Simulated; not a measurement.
# YAu3, r2SCAN: a self-consistent calculation at fixed positions

Program: an electronic-structure code (development build), plane waves with its own PAW datasets. The cell is a known structure type with other elements put in, at an estimated volume, with no exact symmetry. It was generated, and needn't be a real material.

## Input

Lengths are in Å, energies in eV and positions fractional. Keys for the starting density, mixing and convergence are left out.

```yaml
crystal:
  lattice:
    - [4.48584346, 0.00117673, -0.03062833]
    - [0.00117673, 4.48758991, 0.01198614]
    - [-0.03062833, 0.01198614, 4.45433485]
  atoms:
    - { symbol: "Y", position: [0.944723, 0.990626, 0.990544] }
    - { symbol: Au, position: [0.007611, 0.508343, 0.467514] }
    - { symbol: Au, position: [0.524417, 0.025642, 0.460113] }
    - { symbol: Au, position: [0.463591, 0.491423, 0.002272] }
kpoints:
  mp_grid: { grid: [4, 4, 4], shift: [0.5, 0.5, 0.0] }
magnetization:
  spin_polarized: false
scf:
  occupations: { method: fermi_dirac, width: 0.1456 }
  lower_state_search: "off"
hamiltonian:
  pseudopotentials: { kind: paw }
  xc: r2scan
basis:
  ecutwfc: 500
```

## Result

- Free energy: -43352.1883 eV per cell, -10838.0471 eV per atom (its zero depends on the PAW datasets)
- Energy extrapolated to zero smearing: -43352.1073 eV per cell
- Valence electrons: 68
- k-points at the start of the run: 32
- Spin: not polarised

Electrons near each atom are the smooth valence density's integral over a sphere (radii in Å: Y 1.40, Au 1.40). The spheres may overlap, only waves up to 11 Å⁻¹ are summed, and the values aren't ionic charges.

| Atom | Electrons |
|---|---|
| Y 1 | 8.72 |
| Au 2 | 17.79 |
| Au 3 | 17.81 |
| Au 4 | 17.79 |

Long-wave Fourier components of the smooth valence density, as its integral over the cell times exp(-iG·r), in electrons:

| h k l | d, Å | Re | Im |
|---|---|---|---|
| 0 1 0 | 4.487 | -8.00 | -1.99 |
| 1 0 0 | 4.486 | -7.71 | 0.73 |
| 0 0 1 | 4.454 | -7.03 | -6.61 |
| 1 0 -1 | 3.182 | -7.32 | -3.19 |
| 1 1 0 | 3.173 | -7.09 | 10.7 |
| 1 -1 0 | 3.171 | -7.25 | 3.61 |
| 0 1 1 | 3.170 | -6.92 | 0.86 |
| 0 1 -1 | 3.153 | -6.13 | 0.96 |
| 1 0 1 | 3.139 | -6.84 | -1.23 |
| 1 -1 -1 | 2.600 | 34.0 | -1.60 |
| 1 1 -1 | 2.592 | 31.9 | -4.05 |
| 1 1 1 | 2.577 | 33.6 | 5.02 |
| 1 -1 1 | 2.567 | 33.3 | 7.68 |
| 0 2 0 | 2.244 | 28.3 | -2.23 |

This state isn't known to be the ground state.
